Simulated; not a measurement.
# SnSe4Cu2Zn, r2SCAN: a self-consistent calculation at fixed positions

Program: an electronic-structure code (development build), plane waves with its own PAW datasets. The cell is strained, with displaced atoms. It was generated, and needn't be a real material.

## Input

Lengths are in Å, energies in eV and positions fractional. Keys for the starting density, mixing and convergence are left out.

```yaml
crystal:
  lattice:
    - [0.023543, 5.672283, 0.019585]
    - [5.699176, 0.023543, -0.005565]
    - [2.866906, 2.828394, -5.582039]
  atoms:
    - { symbol: Sn, position: [0.505349, 0.507165, 0.954684] }
    - { symbol: Se, position: [0.651058, 0.600492, 0.246072] }
    - { symbol: Se, position: [0.398802, 0.865885, 0.716282] }
    - { symbol: Se, position: [0.129948, 0.078554, 0.24557] }
    - { symbol: Se, position: [0.88001, 0.37267, 0.734977] }
    - { symbol: Cu, position: [0.754164, 0.215676, 0.5139] }
    - { symbol: Cu, position: [0.281104, 0.765602, 0.497973] }
    - { symbol: Zn, position: [0.990501, 0.96014, 0.035306] }
kpoints:
  mp_grid: { grid: [4, 4, 3], shift: [0.0, 0.0, 0.5] }
magnetization:
  spin_polarized: false
scf:
  occupations: { method: methfessel_paxton, width: 0.0489 }
  lower_state_search: "off"
hamiltonian:
  pseudopotentials: { kind: paw }
  xc: r2scan
basis:
  ecutwfc: 500
```

## Result

- Free energy: -44541.6399 eV per cell, -5567.7050 eV per atom (its zero depends on the PAW datasets)
- Energy extrapolated to zero smearing: -44541.6399 eV per cell
- Valence electrons: 128
- k-points at the start of the run: 26
- Spin: not polarised

Electrons near each atom are the smooth valence density's integral over a sphere (radii in Å: Sn 1.40, Se 1.40, Cu 1.40, Zn 1.40). The spheres may overlap, only waves up to 11 Å⁻¹ are summed, and the values aren't ionic charges.

| Atom | Electrons |
|---|---|
| Sn 1 | 12.46 |
| Se 2 | 15.15 |
| Se 3 | 15.49 |
| Se 4 | 15.23 |
| Se 5 | 15.20 |
| Cu 6 | 18.60 |
| Cu 7 | 18.76 |
| Zn 8 | 11.40 |

Long-wave Fourier components of the smooth valence density, as its integral over the cell times exp(-iG·r), in electrons:

| h k l | d, Å | Re | Im |
|---|---|---|---|
| 0 0 1 | 5.589 | -17.0 | 1.81 |
| 0 1 1 | 5.081 | -3.67 | -5.25 |
| 0 1 0 | 5.073 | 4.83 | 5.37 |
| 1 0 0 | 5.072 | -3.29 | 3.78 |
| 1 0 1 | 5.044 | 1.83 | -5.98 |
| 1 1 1 | 4.037 | -12.2 | 4.41 |
| 1 -1 0 | 4.004 | -13.7 | -1.04 |
| 1 1 0 | 3.278 | 48.0 | -45.2 |
| 1 1 2 | 3.267 | 36.3 | 43.7 |
| 1 -1 -1 | 3.264 | 61.1 | 37.4 |
| 1 -1 1 | 3.245 | 39.5 | -52.0 |
| 1 0 -1 | 3.124 | 5.71 | 7.22 |
| 0 1 2 | 3.122 | 4.94 | -8.62 |
| 0 1 -1 | 3.116 | -8.16 | 6.36 |

This state isn't known to be the ground state.
